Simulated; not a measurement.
# ZrCs2Cl6, a composed functional: a self-consistent calculation at fixed positions

Program: an electronic-structure code (development build), plane waves with its own PAW datasets. The cell is a known structure type with other elements put in, at an estimated volume. It was generated, and needn't be a real material.

## Input

Lengths are in Å, energies in eV and positions fractional. Keys for the starting density, mixing and convergence are left out.

```yaml
crystal:
  lattice:
    - [0.0, 5.156638, 5.156638]
    - [5.156638, 0.0, 5.156638]
    - [5.156638, 5.156638, 0.0]
  atoms:
    - { symbol: Zr, position: [0.0, 0.0, 0.0] }
    - { symbol: Cs, position: [0.25, 0.25, 0.25] }
    - { symbol: Cs, position: [0.75, 0.75, 0.75] }
    - { symbol: Cl, position: [0.77, 0.23, 0.23] }
    - { symbol: Cl, position: [0.23, 0.77, 0.23] }
    - { symbol: Cl, position: [0.23, 0.77, 0.77] }
    - { symbol: Cl, position: [0.77, 0.23, 0.77] }
    - { symbol: Cl, position: [0.23, 0.23, 0.77] }
    - { symbol: Cl, position: [0.77, 0.77, 0.23] }
kpoints:
  mp_grid: { grid: [3, 3, 3], shift: [0.0, 0.0, 0.0] }
magnetization:
  spin_polarized: false
scf:
  occupations: { method: gaussian, width: 0.1122 }
  lower_state_search: "off"
hamiltonian:
  pseudopotentials: { kind: paw }
  xc: { exchange: rpbe, correlation: pbe }
basis:
  ecutwfc: 420
```

## Result

- Free energy: -22068.2486 eV per cell, -2452.0276 eV per atom (its zero depends on the PAW datasets)
- Energy extrapolated to zero smearing: -22068.2486 eV per cell
- Valence electrons: 72
- k-points at the start of the run: 4
- Spin: not polarised

Electrons near each atom are the smooth valence density's integral over a sphere (radii in Å: Zr 1.40, Cs 1.40, Cl 1.28). The spheres may overlap, only waves up to 11 Å⁻¹ are summed, and the values aren't ionic charges.

| Atom | Electrons |
|---|---|
| Zr 1 | 10.33 |
| Cs 2 | 6.71 |
| Cs 3 | 6.71 |
| Cl 4 | 6.32 |
| Cl 5 | 6.32 |
| Cl 6 | 6.32 |
| Cl 7 | 6.32 |
| Cl 8 | 6.32 |
| Cl 9 | 6.32 |

Long-wave Fourier components of the smooth valence density, as its integral over the cell times exp(-iG·r), in electrons:

| h k l | d, Å | Re | Im |
|---|---|---|---|
| 0 0 1 | 5.954 | 14.0 | 0.00 |
| 0 1 0 | 5.954 | 14.0 | 0.00 |
| 1 0 0 | 5.954 | 14.0 | 0.00 |
| 1 1 1 | 5.954 | 14.0 | 0.00 |
| 0 1 1 | 5.157 | 8.72 | 0.00 |
| 1 0 1 | 5.157 | 8.72 | 0.00 |
| 1 1 0 | 5.157 | 8.72 | 0.00 |
| 0 1 -1 | 3.646 | 7.07 | 0.00 |
| 1 0 -1 | 3.646 | 7.07 | 0.00 |
| 1 1 2 | 3.646 | 7.07 | 0.00 |
| 1 2 1 | 3.646 | 7.07 | 0.00 |
| 1 -1 0 | 3.646 | 7.07 | 0.00 |
| 2 1 1 | 3.646 | 7.07 | 0.00 |
| 0 1 2 | 3.110 | 5.15 | 0.00 |

This state isn't known to be the ground state.
